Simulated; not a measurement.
# F7Co, RPBE: a self-consistent calculation at fixed positions

Program: an electronic-structure code (development build), plane waves with its own PAW datasets. The cell is a slab in vacuum. It was generated, and needn't be a real material.

## Input

Lengths are in Å, energies in eV and positions fractional. Keys for the starting density, mixing and convergence are left out.

```yaml
crystal:
  lattice:
    - [5.480174, 0.0, 0.0]
    - [-0.058076, 5.709434, 0.0]
    - [0.0, 0.0, 19.42497106]
  atoms:
    - { symbol: F, position: [0.466909, 0.136069, 0.47114856] }
    - { symbol: F, position: [0.951721, 0.153702, 0.44266305] }
    - { symbol: F, position: [0.045225, 0.858752, 0.56241891] }
    - { symbol: F, position: [0.873141, 0.608792, 0.44381644] }
    - { symbol: F, position: [0.317543, 0.569325, 0.46467902] }
    - { symbol: F, position: [0.744492, 0.409783, 0.54425149] }
    - { symbol: Co, position: [0.127909, 0.86132, 0.43758109] }
    - { symbol: F, position: [0.599243, 0.392717, 0.45037967] }
kpoints:
  mp_grid: { grid: [4, 3, 1], shift: [0.5, 0.0, 0.0] }
magnetization:
  spin_polarized: false
scf:
  occupations: { method: gaussian, width: 0.1994 }
  lower_state_search: "off"
hamiltonian:
  pseudopotentials: { kind: paw }
  xc: rpbe
efield:
  axis: 3
  dipole_correction: true
basis:
  ecutwfc: 420
```

## Result

- Free energy: -10784.4260 eV per cell, -1348.0533 eV per atom (its zero depends on the PAW datasets)
- Energy extrapolated to zero smearing: -10784.1888 eV per cell
- Valence electrons: 66
- k-points at the start of the run: 6
- Spin: not polarised

Electrons near each atom are the smooth valence density's integral over a sphere (radii in Å: F 0.96, Co 1.39). The spheres may overlap, only waves up to 11 Å⁻¹ are summed, and the values aren't ionic charges.

| Atom | Electrons |
|---|---|
| F 1 | 6.44 |
| F 2 | 6.52 |
| F 3 | 6.35 |
| F 4 | 6.51 |
| F 5 | 6.49 |
| F 6 | 6.31 |
| Co 7 | 16.00 |
| F 8 | 6.36 |

Long-wave Fourier components of the smooth valence density, as its integral over the cell times exp(-iG·r), in electrons:

| h k l | d, Å | Re | Im |
|---|---|---|---|
| 0 0 1 | 19.425 | -62.0 | -11.5 |
| 0 0 2 | 9.713 | 50.6 | 21.1 |
| 0 0 3 | 6.475 | -34.1 | -27.6 |
| 0 1 0 | 5.709 | 0.26 | 5.61 |
| 1 0 0 | 5.480 | 13.0 | -2.97 |
| 0 1 1 | 5.478 | 1.52 | -5.83 |
| 0 1 -1 | 5.478 | -1.20 | -3.73 |
| 1 0 1 | 5.274 | -14.6 | 0.60 |
| 1 0 -1 | 5.274 | -8.27 | 4.80 |
| 0 1 2 | 4.922 | -3.76 | 4.37 |
| 0 1 -2 | 4.922 | 1.14 | 0.58 |
| 0 0 4 | 4.856 | 15.3 | 30.1 |
| 1 0 2 | 4.773 | 13.0 | 1.68 |
| 1 0 -2 | 4.773 | 1.10 | -5.57 |

This state isn't known to be the ground state.
